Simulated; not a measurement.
# Si2DyRh3, PBE +U: a self-consistent calculation at fixed positions

Program: an electronic-structure code (development build), plane waves with its own PAW datasets. The cell matches entry 1524205 of the Crystallography Open Database, at 1.033 times its volume per atom.

## Input

Lengths are in Å, energies in eV and positions fractional. Keys for the starting density, mixing and convergence are left out.

```yaml
crystal:
  lattice:
    - [5.54550638, 0.0, 0.0]
    - [-2.77275319, 4.80255409, 0.0]
    - [0.0, 0.0, 3.57940906]
  atoms:
    - { symbol: Si, position: [0.3333, 0.6667, 0.0] }
    - { symbol: Si, position: [0.6666, 0.3333, 0.0] }
    - { symbol: Dy, position: [0.0, 0.0, 0.0] }
    - { symbol: Rh, position: [0.5, 0.0, 0.5] }
    - { symbol: Rh, position: [0.5, 0.5, 0.5] }
    - { symbol: Rh, position: [0.0, 0.5, 0.5] }
kpoints:
  mp_grid: { grid: [4, 4, 5], shift: [0.0, 0.0, 0.0] }
magnetization:
  spin_polarized: true
scf:
  occupations: { method: fermi_dirac }
hamiltonian:
  pseudopotentials: { kind: paw }
  xc: pbe
  hubbard:
    projectors: all-electron-ortho-atomic
    sites:
      - { species: Dy, l: f, u_eff: 3.6 }
      - { species: Rh, l: d, u_eff: 3.03 }
basis:
  ecutwfc: 420
```

## Result

- Free energy: -31085.3391 eV per cell, -5180.8898 eV per atom (its zero depends on the PAW datasets)
- Energy extrapolated to zero smearing: -31085.2936 eV per cell
- Valence electrons: 79
- k-points at the start of the run: 42 (the crystal's symmetry wasn't imposed)
- Spin: collinear
- Total spin moment of the cell: about 4.9 μB

Electrons near each atom are the smooth valence density's integral over a sphere (radii in Å: Si 1.40, Dy 1.40, Rh 1.40). The spheres may overlap, only waves up to 11 Å⁻¹ are summed, and the values aren't ionic charges. The spin moments are the program's own, from other spheres that don't overlap.

| Atom | Electrons | Spin moment, μB |
|---|---|---|
| Si 1 | 3.97 | 0.00 |
| Si 2 | 3.97 | 0.00 |
| Dy 3 | 17.64 | 4.85 |
| Rh 4 | 16.68 | -0.02 |
| Rh 5 | 16.69 | -0.02 |
| Rh 6 | 16.69 | -0.02 |

Long-wave Fourier components of the smooth valence density, as its integral over the cell times exp(-iG·r), in electrons:

| h k l | d, Å | Re | Im |
|---|---|---|---|
| 0 1 0 | 4.803 | -0.44 | 0.00 |
| 1 0 0 | 4.803 | -0.45 | 0.00 |
| 1 -1 0 | 4.803 | -0.45 | 0.00 |
| 0 0 1 | 3.579 | -19.5 | 0.00 |
| 0 1 1 | 2.870 | 21.5 | 0.00 |
| 0 1 -1 | 2.870 | 21.5 | 0.00 |
| 1 0 1 | 2.870 | 21.5 | 0.00 |
| 1 0 -1 | 2.870 | 21.5 | 0.00 |
| 1 -1 1 | 2.870 | 21.5 | 0.00 |
| 1 -1 -1 | 2.870 | 21.5 | 0.00 |
| 1 1 0 | 2.773 | 3.22 | 0.00 |
| 1 -2 0 | 2.773 | 3.22 | 0.00 |
| 2 -1 0 | 2.773 | 3.21 | 0.00 |
| 0 2 0 | 2.401 | 35.7 | 0.00 |

This state isn't known to be the ground state. An open f shell has many self-consistent states, and a run often ends in a higher one.
